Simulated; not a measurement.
# CePd2Sn, PBE: a self-consistent calculation at fixed positions

Program: an electronic-structure code (development build), plane waves with its own PAW datasets. The cell is a known structure type with other elements put in, then strained and with its atoms displaced. It was generated, and needn't be a real material.

## Input

Lengths are in Å, energies in eV and positions fractional. Keys for the starting density, mixing and convergence are left out.

```yaml
crystal:
  lattice:
    - [0.016981, 3.446981, 3.441243]
    - [3.494881, 0.024896, 3.433328]
    - [3.474146, 3.418331, 0.045631]
  atoms:
    - { symbol: Ce, position: [0.516046, 0.483661, 0.514666] }
    - { symbol: Pd, position: [0.239576, 0.255958, 0.235843] }
    - { symbol: Pd, position: [0.758776, 0.734165, 0.747815] }
    - { symbol: Sn, position: [0.976909, 0.988969, 0.013523] }
kpoints:
  mp_grid: { grid: [5, 5, 5], shift: [0.5, 0.0, 0.0] }
magnetization:
  spin_polarized: false
scf:
  occupations: { method: fermi_dirac }
  lower_state_search: "off"
hamiltonian:
  pseudopotentials: { kind: paw }
  xc: pbe
basis:
  ecutwfc: 420
```

## Result

- Free energy: -26548.4221 eV per cell, -6637.1055 eV per atom (its zero depends on the PAW datasets)
- Energy extrapolated to zero smearing: -26548.3155 eV per cell
- Valence electrons: 62
- k-points at the start of the run: 63
- Spin: not polarised

Electrons near each atom are the smooth valence density's integral over a sphere (radii in Å: Ce 1.40, Pd 1.40, Sn 1.40). The spheres may overlap, only waves up to 11 Å⁻¹ are summed, and the values aren't ionic charges.

| Atom | Electrons |
|---|---|
| Ce 1 | 9.43 |
| Pd 2 | 17.32 |
| Pd 3 | 17.31 |
| Sn 4 | 12.29 |

Long-wave Fourier components of the smooth valence density, as its integral over the cell times exp(-iG·r), in electrons:

| h k l | d, Å | Re | Im |
|---|---|---|---|
| 1 1 1 | 4.002 | 2.41 | 1.84 |
| 1 0 0 | 3.976 | 4.91 | 2.14 |
| 0 1 0 | 3.963 | 1.40 | -0.06 |
| 0 0 1 | 3.931 | 4.34 | -0.17 |
| 0 1 1 | 3.476 | -10.9 | -2.23 |
| 1 0 1 | 3.420 | -11.0 | -1.99 |
| 1 1 0 | 3.414 | -11.2 | 1.01 |
| 1 2 1 | 2.449 | 28.6 | 3.62 |
| 1 -1 0 | 2.439 | 28.5 | -0.58 |
| 1 1 2 | 2.436 | 28.4 | 2.42 |
| 2 1 1 | 2.435 | 28.2 | 3.00 |
| 1 0 -1 | 2.422 | 28.2 | 0.58 |
| 0 1 -1 | 2.397 | 27.8 | 1.14 |
| 1 2 2 | 2.098 | 3.66 | 0.78 |

This state isn't known to be the ground state.
